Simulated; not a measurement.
# As2Mn2Yb, PBE: a self-consistent calculation at fixed positions

Program: an electronic-structure code (development build), plane waves with its own PAW datasets. The cell matches entry 1525186 of the Crystallography Open Database, at 0.982 times its volume per atom.

## Input

Lengths are in Å, energies in eV and positions fractional. Keys for the starting density, mixing and convergence are left out.

```yaml
crystal:
  lattice:
    - [2.100338, 3.637888, 0.0]
    - [-2.100338, 3.637888, 0.0]
    - [0.0, 0.0, 6.922268]
  atoms:
    - { symbol: As, position: [0.3333, 0.3334, 0.26] }
    - { symbol: As, position: [0.6667, 0.6666, 0.74] }
    - { symbol: Mn, position: [0.3333, 0.3334, 0.62] }
    - { symbol: Mn, position: [0.6667, 0.6666, 0.38] }
    - { symbol: Yb, position: [0.0, 0.0, 0.0] }
kpoints:
  mp_grid: { grid: [5, 5, 3], shift: [0.0, 0.0, 0.5] }
magnetization:
  spin_polarized: false
scf:
  occupations: { method: cold, width: 0.1398 }
  lower_state_search: "off"
hamiltonian:
  pseudopotentials: { kind: paw }
  xc: pbe
basis:
  ecutwfc: 420
```

## Result

- Free energy: -31305.5192 eV per cell, -6261.1038 eV per atom (its zero depends on the PAW datasets)
- Energy extrapolated to zero smearing: -31305.5849 eV per cell
- Valence electrons: 84
- k-points at the start of the run: 24
- Spin: not polarised

Electrons near each atom are the smooth valence density's integral over a sphere (radii in Å: As 1.40, Mn 1.40, Yb 1.40). The spheres may overlap, only waves up to 11 Å⁻¹ are summed, and the values aren't ionic charges.

| Atom | Electrons |
|---|---|
| As 1 | 14.21 |
| As 2 | 14.21 |
| Mn 3 | 14.33 |
| Mn 4 | 14.33 |
| Yb 5 | 21.99 |

Long-wave Fourier components of the smooth valence density, as its integral over the cell times exp(-iG·r), in electrons:

| h k l | d, Å | Re | Im |
|---|---|---|---|
| 0 0 1 | 6.922 | -0.02 | 0.00 |
| 0 1 0 | 3.638 | -4.64 | 0.00 |
| 1 0 0 | 3.638 | -4.62 | 0.00 |
| 1 1 0 | 3.638 | -4.62 | 0.00 |
| 0 0 2 | 3.461 | -2.60 | 0.00 |
| 0 1 1 | 3.220 | 20.3 | 0.00 |
| 0 1 -1 | 3.220 | 30.9 | 0.00 |
| 1 0 1 | 3.220 | 20.3 | 0.00 |
| 1 0 -1 | 3.220 | 30.9 | 0.00 |
| 1 1 1 | 3.220 | 30.9 | 0.00 |
| 1 1 -1 | 3.220 | 20.3 | 0.00 |
| 0 1 2 | 2.508 | 8.92 | 0.00 |
| 0 1 -2 | 2.508 | 36.7 | 0.00 |
| 1 0 2 | 2.508 | 8.90 | 0.00 |

This state isn't known to be the ground state.
